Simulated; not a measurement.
# SLi2, r2SCAN: a self-consistent calculation at fixed positions

Program: an electronic-structure code (development build), plane waves with its own PAW datasets. The cell is strained, with displaced atoms. It was generated, and needn't be a real material.

## Input

Lengths are in Å, energies in eV and positions fractional. Keys for the starting density, mixing and convergence are left out.

```yaml
crystal:
  lattice:
    - [-2.5e-05, 2.775602, 2.775688]
    - [2.776013, -0.000285, 2.775948]
    - [2.775795, 2.775645, -6.8e-05]
  atoms:
    - { symbol: S, position: [0.957734, 0.000973, 0.075728] }
    - { symbol: Li, position: [0.269159, 0.151382, 0.256898] }
    - { symbol: Li, position: [0.762128, 0.790997, 0.780906] }
kpoints:
  mp_grid: { grid: [6, 6, 6], shift: [0.0, 0.0, 0.0] }
magnetization:
  spin_polarized: false
scf:
  occupations: { method: gaussian, width: 0.0978 }
  lower_state_search: "off"
hamiltonian:
  pseudopotentials: { kind: paw }
  xc: r2scan
basis:
  ecutwfc: 500
```

## Result

- Free energy: -1320.0225 eV per cell, -440.0075 eV per atom (its zero depends on the PAW datasets)
- Energy extrapolated to zero smearing: -1320.0225 eV per cell
- Valence electrons: 12
- k-points at the start of the run: 112
- Spin: not polarised

Electrons near each atom are the smooth valence density's integral over a sphere (radii in Å: S 1.32, Li 1.40). The spheres may overlap, only waves up to 11 Å⁻¹ are summed, and the values aren't ionic charges.

| Atom | Electrons |
|---|---|
| S 1 | 5.53 |
| Li 2 | 3.26 |
| Li 3 | 3.13 |

Long-wave Fourier components of the smooth valence density, as its integral over the cell times exp(-iG·r), in electrons:

| h k l | d, Å | Re | Im |
|---|---|---|---|
| 0 1 0 | 3.206 | 4.67 | 0.27 |
| 0 0 1 | 3.205 | 3.00 | -1.46 |
| 1 0 0 | 3.205 | 2.87 | 0.83 |
| 1 1 1 | 3.205 | 1.17 | -0.61 |
| 0 1 1 | 2.776 | -1.04 | -1.30 |
| 1 1 0 | 2.776 | -1.00 | 0.34 |
| 1 0 1 | 2.776 | -1.20 | 0.27 |
| 1 2 1 | 1.963 | 2.39 | 0.10 |
| 0 1 -1 | 1.963 | 3.30 | 1.16 |
| 1 -1 0 | 1.963 | 3.25 | -0.55 |
| 1 0 -1 | 1.963 | 3.45 | 0.52 |
| 1 1 2 | 1.963 | 2.93 | -0.79 |
| 2 1 1 | 1.963 | 3.21 | -0.35 |
| 0 2 1 | 1.674 | -2.00 | -0.64 |

This state isn't known to be the ground state.
